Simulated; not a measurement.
# In4O8Cd2, PBE: a self-consistent calculation at fixed positions

Program: an electronic-structure code (development build), plane waves with its own PAW datasets. The cell matches entry 8104161 of the Crystallography Open Database, at 1.004 times its volume per atom.

## Input

Lengths are in Å, energies in eV and positions fractional. Keys for the starting density, mixing and convergence are left out.

```yaml
crystal:
  lattice:
    - [0.0, 4.589298, 4.589298]
    - [4.589298, 0.0, 4.589298]
    - [4.589298, 4.589298, 0.0]
  atoms:
    - { symbol: In, position: [0.625, 0.625, 0.625] }
    - { symbol: In, position: [0.125, 0.625, 0.625] }
    - { symbol: In, position: [0.625, 0.625, 0.125] }
    - { symbol: In, position: [0.625, 0.125, 0.625] }
    - { symbol: O, position: [0.865, 0.865, 0.865] }
    - { symbol: O, position: [0.845, 0.385, 0.385] }
    - { symbol: O, position: [0.865, 0.865, 0.405] }
    - { symbol: O, position: [0.385, 0.845, 0.385] }
    - { symbol: O, position: [0.405, 0.865, 0.865] }
    - { symbol: O, position: [0.385, 0.385, 0.385] }
    - { symbol: O, position: [0.865, 0.405, 0.865] }
    - { symbol: O, position: [0.385, 0.385, 0.845] }
    - { symbol: Cd, position: [0.0, 0.0, 0.0] }
    - { symbol: Cd, position: [0.25, 0.25, 0.25] }
kpoints:
  mp_grid: { grid: [4, 4, 4], shift: [0.0, 0.0, 0.0] }
magnetization:
  spin_polarized: false
scf:
  occupations: { method: fermi_dirac }
  lower_state_search: "off"
hamiltonian:
  pseudopotentials: { kind: paw }
  xc: pbe
basis:
  ecutwfc: 420
```

## Result

- Free energy: -43439.8073 eV per cell, -3102.8434 eV per atom (its zero depends on the PAW datasets)
- Energy extrapolated to zero smearing: -43439.8064 eV per cell
- Valence electrons: 140
- k-points at the start of the run: 8
- Spin: not polarised

Electrons near each atom are the smooth valence density's integral over a sphere (radii in Å: In 1.40, O 0.95, Cd 1.40). The spheres may overlap, only waves up to 11 Å⁻¹ are summed, and the values aren't ionic charges.

| Atom | Electrons |
|---|---|
| In 1 | 11.61 |
| In 2 | 11.61 |
| In 3 | 11.61 |
| In 4 | 11.61 |
| O 5 | 5.67 |
| O 6 | 5.67 |
| O 7 | 5.67 |
| O 8 | 5.67 |
| O 9 | 5.67 |
| O 10 | 5.67 |
| O 11 | 5.67 |
| O 12 | 5.67 |
| Cd 13 | 18.87 |
| Cd 14 | 18.87 |

Long-wave Fourier components of the smooth valence density, as its integral over the cell times exp(-iG·r), in electrons:

| h k l | d, Å | Re | Im |
|---|---|---|---|
| 0 0 1 | 5.299 | -0.55 | 0.55 |
| 0 1 0 | 5.299 | -0.55 | 0.55 |
| 1 0 0 | 5.299 | -0.55 | 0.55 |
| 1 1 1 | 5.299 | -0.55 | -0.55 |
| 1 2 1 | 3.245 | 28.8 | 0.00 |
| 2 1 1 | 3.245 | 28.8 | 0.00 |
| 0 1 -1 | 3.245 | 28.8 | 0.00 |
| 1 0 -1 | 3.245 | 28.8 | 0.00 |
| 1 1 2 | 3.245 | 28.8 | 0.00 |
| 1 -1 0 | 3.245 | 28.8 | 0.00 |
| 0 1 2 | 2.768 | 21.9 | 21.9 |
| 0 2 1 | 2.768 | 21.9 | 21.9 |
| 1 0 2 | 2.768 | 21.9 | 21.9 |
| 1 1 -1 | 2.768 | 21.9 | -21.9 |

This state isn't known to be the ground state.
